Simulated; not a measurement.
# ScHg, a composed functional: a self-consistent calculation at fixed positions

Program: an electronic-structure code (development build), plane waves with its own PAW datasets. The cell matches entry 1522352 of the Crystallography Open Database, at 1.041 times its volume per atom.

## Input

Lengths are in Å, energies in eV and positions fractional. Keys for the starting density, mixing and convergence are left out.

```yaml
crystal:
  lattice:
    - [3.526518, 0.0, 0.0]
    - [0.0, 3.526518, 0.0]
    - [0.0, 0.0, 3.526518]
  atoms:
    - { symbol: Sc, position: [0.5, 0.5, 0.5] }
    - { symbol: Hg, position: [0.0, 0.0, 0.0] }
kpoints:
  mp_grid: { grid: [5, 5, 5], shift: [0.0, 0.0, 0.0] }
magnetization:
  spin_polarized: false
scf:
  occupations: { method: cold, width: 0.0261 }
  lower_state_search: "off"
hamiltonian:
  pseudopotentials: { kind: paw }
  xc: { exchange: r2scan, correlation: pbesol }
basis:
  ecutwfc: 500
```

## Result

- Free energy: -15986.8309 eV per cell, -7993.4154 eV per atom (its zero depends on the PAW datasets)
- Energy extrapolated to zero smearing: -15986.8309 eV per cell
- Valence electrons: 31
- k-points at the start of the run: 10
- Spin: not polarised

Electrons near each atom are the smooth valence density's integral over a sphere (radii in Å: Sc 1.40, Hg 1.40). The spheres may overlap, only waves up to 11 Å⁻¹ are summed, and the values aren't ionic charges.

| Atom | Electrons |
|---|---|
| Sc 1 | 9.37 |
| Hg 2 | 18.73 |

Long-wave Fourier components of the smooth valence density, as its integral over the cell times exp(-iG·r), in electrons:

| h k l | d, Å | Re | Im |
|---|---|---|---|
| 0 0 1 | 3.526 | 7.04 | 0.00 |
| 0 1 0 | 3.526 | 7.04 | 0.00 |
| 1 0 0 | 3.526 | 7.04 | 0.00 |
| 0 1 1 | 2.494 | 15.7 | 0.00 |
| 0 1 -1 | 2.494 | 15.7 | 0.00 |
| 1 0 1 | 2.494 | 15.7 | 0.00 |
| 1 0 -1 | 2.494 | 15.7 | 0.00 |
| 1 1 0 | 2.494 | 15.7 | 0.00 |
| 1 -1 0 | 2.494 | 15.7 | 0.00 |
| 1 1 1 | 2.036 | 3.69 | 0.00 |
| 1 1 -1 | 2.036 | 3.69 | 0.00 |
| 1 -1 1 | 2.036 | 3.69 | 0.00 |
| 1 -1 -1 | 2.036 | 3.69 | 0.00 |
| 0 0 2 | 1.763 | 9.59 | 0.00 |

This state isn't known to be the ground state.
